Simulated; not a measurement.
# InDyRb2, a composed functional: a self-consistent calculation at fixed positions

Program: an electronic-structure code (development build), plane waves with its own PAW datasets. The cell is a known structure type with other elements put in, then strained and with its atoms displaced. It was generated, and needn't be a real material.

## Input

Lengths are in Å, energies in eV and positions fractional. Keys for the starting density, mixing and convergence are left out.

```yaml
crystal:
  lattice:
    - [-0.05359, 4.009413, 4.07475]
    - [4.009341, -0.034636, 4.055796]
    - [3.985412, 3.96653, -0.010707]
  atoms:
    - { symbol: In, position: [0.519034, 0.497284, 0.488655] }
    - { symbol: Dy, position: [0.019912, 0.999156, 0.000512] }
    - { symbol: Rb, position: [0.249436, 0.241459, 0.256372] }
    - { symbol: Rb, position: [0.754428, 0.766015, 0.736446] }
kpoints:
  mp_grid: { grid: [4, 4, 4], shift: [0.5, 0.5, 0.5] }
magnetization:
  spin_polarized: false
scf:
  occupations: { method: gaussian, width: 0.0121 }
  lower_state_search: "off"
hamiltonian:
  pseudopotentials: { kind: paw }
  xc: { exchange: { rpw86: 0.81, b88: 0.19 }, correlation: pbe }
basis:
  ecutwfc: 420
```

## Result

- Free energy: -22897.4038 eV per cell, -5724.3510 eV per atom (its zero depends on the PAW datasets)
- Energy extrapolated to zero smearing: -22897.3997 eV per cell
- Valence electrons: 51
- k-points at the start of the run: 32
- Spin: not polarised

Electrons near each atom are the smooth valence density's integral over a sphere (radii in Å: In 1.40, Dy 1.40, Rb 1.40). The spheres may overlap, only waves up to 11 Å⁻¹ are summed, and the values aren't ionic charges.

| Atom | Electrons |
|---|---|
| In 1 | 11.47 |
| Dy 2 | 17.89 |
| Rb 3 | 7.55 |
| Rb 4 | 7.55 |

Long-wave Fourier components of the smooth valence density, as its integral over the cell times exp(-iG·r), in electrons:

| h k l | d, Å | Re | Im |
|---|---|---|---|
| 1 0 0 | 4.702 | 5.89 | -0.77 |
| 0 1 0 | 4.673 | 6.69 | -0.12 |
| 0 0 1 | 4.635 | 4.99 | -0.80 |
| 1 1 1 | 4.619 | 5.24 | -1.64 |
| 1 1 0 | 4.071 | 13.2 | -2.38 |
| 0 1 1 | 4.024 | 13.3 | 0.87 |
| 1 0 1 | 4.005 | 13.2 | -2.49 |
| 1 0 -1 | 2.872 | 27.1 | -3.14 |
| 1 -1 0 | 2.866 | 27.1 | -2.50 |
| 2 1 1 | 2.857 | 26.7 | -4.30 |
| 0 1 -1 | 2.852 | 27.0 | -0.63 |
| 1 2 1 | 2.851 | 27.0 | -1.83 |
| 1 1 2 | 2.811 | 26.7 | -1.18 |
| 2 1 0 | 2.459 | 3.99 | -1.27 |

A later search on this cell and these settings reached a state 2.8 meV per atom lower, so the state above isn't the ground state.
